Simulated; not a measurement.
# Ag2La2Sb3Ga, a composed functional: a self-consistent calculation at fixed positions

Program: an electronic-structure code (development build), plane waves with its own PAW datasets. The cell is a crystal's, with a point defect. It was generated, and needn't be a real material.

## Input

Lengths are in Å, energies in eV and positions fractional. Keys for the starting density, mixing and convergence are left out.

```yaml
crystal:
  lattice:
    - [4.160793, -0.01114, -0.073015]
    - [-0.01114, 4.427944, 0.024056]
    - [-0.180688, 0.05953, 10.541177]
  atoms:
    - { symbol: Ag, position: [0.769821, 0.270301, 0.012923] }
    - { symbol: Ag, position: [0.239462, 0.74045, 0.994987] }
    - { symbol: La, position: [0.213758, 0.240775, 0.771869] }
    - { symbol: La, position: [0.734465, 0.748994, 0.235152] }
    - { symbol: Sb, position: [0.241159, 0.244899, 0.318886] }
    - { symbol: Sb, position: [0.739854, 0.719364, 0.676013] }
    - { symbol: Sb, position: [0.721638, 0.286296, 0.504403] }
    - { symbol: Ga, position: [0.239874, 0.710678, 0.507503] }
kpoints:
  mp_grid: { grid: [4, 4, 2], shift: [0.0, 0.5, 0.5] }
magnetization:
  spin_polarized: false
scf:
  occupations: { method: fermi_dirac, width: 0.0297 }
  lower_state_search: "off"
hamiltonian:
  pseudopotentials: { kind: paw }
  xc: { exchange: r2scan, correlation: pbesol }
basis:
  ecutwfc: 500
```

## Result

- Free energy: -51095.1479 eV per cell, -6386.8935 eV per atom (its zero depends on the PAW datasets)
- Energy extrapolated to zero smearing: -51095.1423 eV per cell
- Valence electrons: 118
- k-points at the start of the run: 16
- Spin: not polarised

Electrons near each atom are the smooth valence density's integral over a sphere (radii in Å: Ag 1.40, La 1.40, Sb 1.40, Ga 1.40). The spheres may overlap, only waves up to 11 Å⁻¹ are summed, and the values aren't ionic charges.

| Atom | Electrons |
|---|---|
| Ag 1 | 18.05 |
| Ag 2 | 18.05 |
| La 3 | 8.26 |
| La 4 | 8.25 |
| Sb 5 | 13.33 |
| Sb 6 | 13.39 |
| Sb 7 | 13.36 |
| Ga 8 | 12.14 |

Long-wave Fourier components of the smooth valence density, as its integral over the cell times exp(-iG·r), in electrons:

| h k l | d, Å | Re | Im |
|---|---|---|---|
| 0 0 1 | 10.536 | -0.19 | -0.18 |
| 0 0 2 | 5.268 | 26.1 | -3.21 |
| 0 1 0 | 4.428 | -9.68 | -0.80 |
| 1 0 0 | 4.159 | 2.32 | 0.40 |
| 0 1 1 | 4.098 | -6.50 | -1.71 |
| 0 1 -1 | 4.066 | 12.6 | 2.08 |
| 1 0 -1 | 3.915 | 10.5 | -1.46 |
| 1 0 1 | 3.824 | -2.20 | -0.32 |
| 0 0 3 | 3.512 | 24.1 | 1.37 |
| 0 1 2 | 3.408 | 8.16 | 2.96 |
| 0 1 -2 | 3.371 | -20.8 | -1.77 |
| 1 0 -2 | 3.321 | -18.7 | -1.09 |
| 1 0 2 | 3.211 | 20.1 | 0.98 |
| 1 -1 0 | 3.039 | -16.9 | -1.96 |

This state isn't known to be the ground state.
